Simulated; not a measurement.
# Se4Au4, PBE: a self-consistent calculation at fixed positions

Program: an electronic-structure code (development build), plane waves with its own PAW datasets. The cell is disordered. It was generated, and needn't be a real material.

## Input

Lengths are in Å, energies in eV and positions fractional. Keys for the starting density, mixing and convergence are left out.

```yaml
crystal:
  lattice:
    - [6.32481, 0.985446, -0.134044]
    - [0.172329, 4.782963, 0.197899]
    - [-0.859159, -0.759733, 5.46956]
  atoms:
    - { symbol: Se, position: [0.533271, 0.653213, 0.487373] }
    - { symbol: Se, position: [0.727509, 0.446259, 0.050051] }
    - { symbol: Se, position: [0.300372, 0.594386, 0.039038] }
    - { symbol: Se, position: [0.692597, 0.090596, 0.373937] }
    - { symbol: Au, position: [0.477926, 0.023813, 0.89448] }
    - { symbol: Au, position: [0.188076, 0.148563, 0.240881] }
    - { symbol: Au, position: [0.01907, 0.251016, 0.736874] }
    - { symbol: Au, position: [0.077342, 0.704588, 0.473043] }
kpoints:
  mp_grid: { grid: [3, 4, 4], shift: [0.5, 0.0, 0.0] }
magnetization:
  spin_polarized: false
scf:
  occupations: { method: fermi_dirac }
  lower_state_search: "off"
hamiltonian:
  pseudopotentials: { kind: paw }
  xc: pbe
basis:
  ecutwfc: 420
```

## Result

- Free energy: -74470.4178 eV per cell, -9308.8022 eV per atom (its zero depends on the PAW datasets)
- Energy extrapolated to zero smearing: -74470.3513 eV per cell
- Valence electrons: 140
- k-points at the start of the run: 26
- Spin: not polarised

Electrons near each atom are the smooth valence density's integral over a sphere (radii in Å: Se 1.40, Au 1.40). The spheres may overlap, only waves up to 11 Å⁻¹ are summed, and the values aren't ionic charges.

| Atom | Electrons |
|---|---|
| Se 1 | 14.87 |
| Se 2 | 14.87 |
| Se 3 | 14.90 |
| Se 4 | 14.88 |
| Au 5 | 17.75 |
| Au 6 | 17.77 |
| Au 7 | 17.72 |
| Au 8 | 17.73 |

Long-wave Fourier components of the smooth valence density, as the integral over the cell of the density times exp(-iG·r), in electrons:

| h k l | d, Å | Re | Im |
|---|---|---|---|
| 1 0 0 | 6.187 | -4.30 | -10.7 |
| 0 0 1 | 5.471 | -0.54 | -11.5 |
| 0 1 0 | 4.694 | -0.11 | -8.46 |
| 1 0 -1 | 4.518 | -13.5 | -10.0 |
| 1 1 0 | 4.096 | 2.52 | -15.1 |
| 1 0 1 | 3.778 | -15.8 | -2.59 |
| 0 1 -1 | 3.686 | -8.62 | -16.6 |
| 1 1 -1 | 3.598 | -15.3 | -3.07 |
| 1 -1 0 | 3.462 | -13.8 | 11.5 |
| 0 1 1 | 3.450 | -3.36 | -15.9 |
| 2 0 0 | 3.094 | 3.75 | -26.2 |
| 1 1 1 | 3.032 | 4.31 | -19.7 |
| 1 -1 -1 | 2.995 | 2.48 | 1.26 |
| 2 0 -1 | 2.926 | -7.60 | -11.0 |

This state isn't known to be the ground state.
